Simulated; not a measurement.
# N2Li6, BLYP: a self-consistent calculation at fixed positions

Program: an electronic-structure code (development build), plane waves with its own PAW datasets. The cell is strained, with displaced atoms. It was generated, and needn't be a real material.

## Input

Lengths are in Å, energies in eV and positions fractional. Keys for the starting density, mixing and convergence are left out.

```yaml
crystal:
  lattice:
    - [5.726973, 3.153041, -0.18076]
    - [-1.853784, 3.05742, -0.025476]
    - [-0.081631, -0.078058, 3.765328]
  atoms:
    - { symbol: "N", position: [0.994669, 0.992403, 0.994215] }
    - { symbol: "N", position: [0.507797, 0.502894, 0.00556] }
    - { symbol: Li, position: [0.013485, 0.006936, 0.494387] }
    - { symbol: Li, position: [0.499608, 0.473788, 0.494832] }
    - { symbol: Li, position: [0.167045, 0.502409, 0.990575] }
    - { symbol: Li, position: [0.664602, 0.011935, 0.005217] }
    - { symbol: Li, position: [0.340571, 0.984362, 0.025723] }
    - { symbol: Li, position: [0.821306, 0.493738, 0.006403] }
kpoints:
  mp_grid: { grid: [3, 5, 5], shift: [0.5, 0.0, 0.0] }
magnetization:
  spin_polarized: false
scf:
  occupations: { method: fermi_dirac }
  lower_state_search: "off"
hamiltonian:
  pseudopotentials: { kind: paw }
  xc: blyp
basis:
  ecutwfc: 420
```

## Result

- Free energy: -2004.7079 eV per cell, -250.5885 eV per atom (its zero depends on the PAW datasets)
- Energy extrapolated to zero smearing: -2004.7078 eV per cell
- Valence electrons: 28
- k-points at the start of the run: 38
- Spin: not polarised

Electrons near each atom are the smooth valence density's integral over a sphere (radii in Å: N 1.02, Li 1.40). The spheres may overlap, only waves up to 11 Å⁻¹ are summed, and the values aren't ionic charges.

| Atom | Electrons |
|---|---|
| N 1 | 4.78 |
| N 2 | 4.81 |
| Li 3 | 3.52 |
| Li 4 | 3.54 |
| Li 5 | 3.20 |
| Li 6 | 3.35 |
| Li 7 | 3.23 |
| Li 8 | 3.33 |

Long-wave Fourier components of the smooth valence density, as the integral over the cell of the density times exp(-iG·r), in electrons:

| h k l | d, Å | Re | Im |
|---|---|---|---|
| 1 0 0 | 6.524 | -0.29 | 0.32 |
| 0 0 1 | 3.760 | 12.8 | -0.51 |
| 0 1 0 | 3.572 | -0.01 | -0.14 |
| 1 0 -1 | 3.342 | -0.19 | 0.10 |
| 2 0 0 | 3.262 | 7.75 | -0.55 |
| 1 -1 0 | 3.191 | 7.34 | -0.55 |
| 1 0 1 | 3.180 | -0.27 | 1.08 |
| 1 1 0 | 3.079 | 7.78 | 0.05 |
| 0 1 -1 | 2.611 | -0.08 | 0.69 |
| 0 1 1 | 2.569 | -0.07 | 0.38 |
| 2 0 -1 | 2.537 | -1.29 | 0.05 |
| 2 -1 0 | 2.461 | 0.58 | 0.50 |
| 1 -1 -1 | 2.450 | -1.07 | 0.17 |
| 1 1 -1 | 2.431 | -0.42 | -0.08 |

This state isn't known to be the ground state.
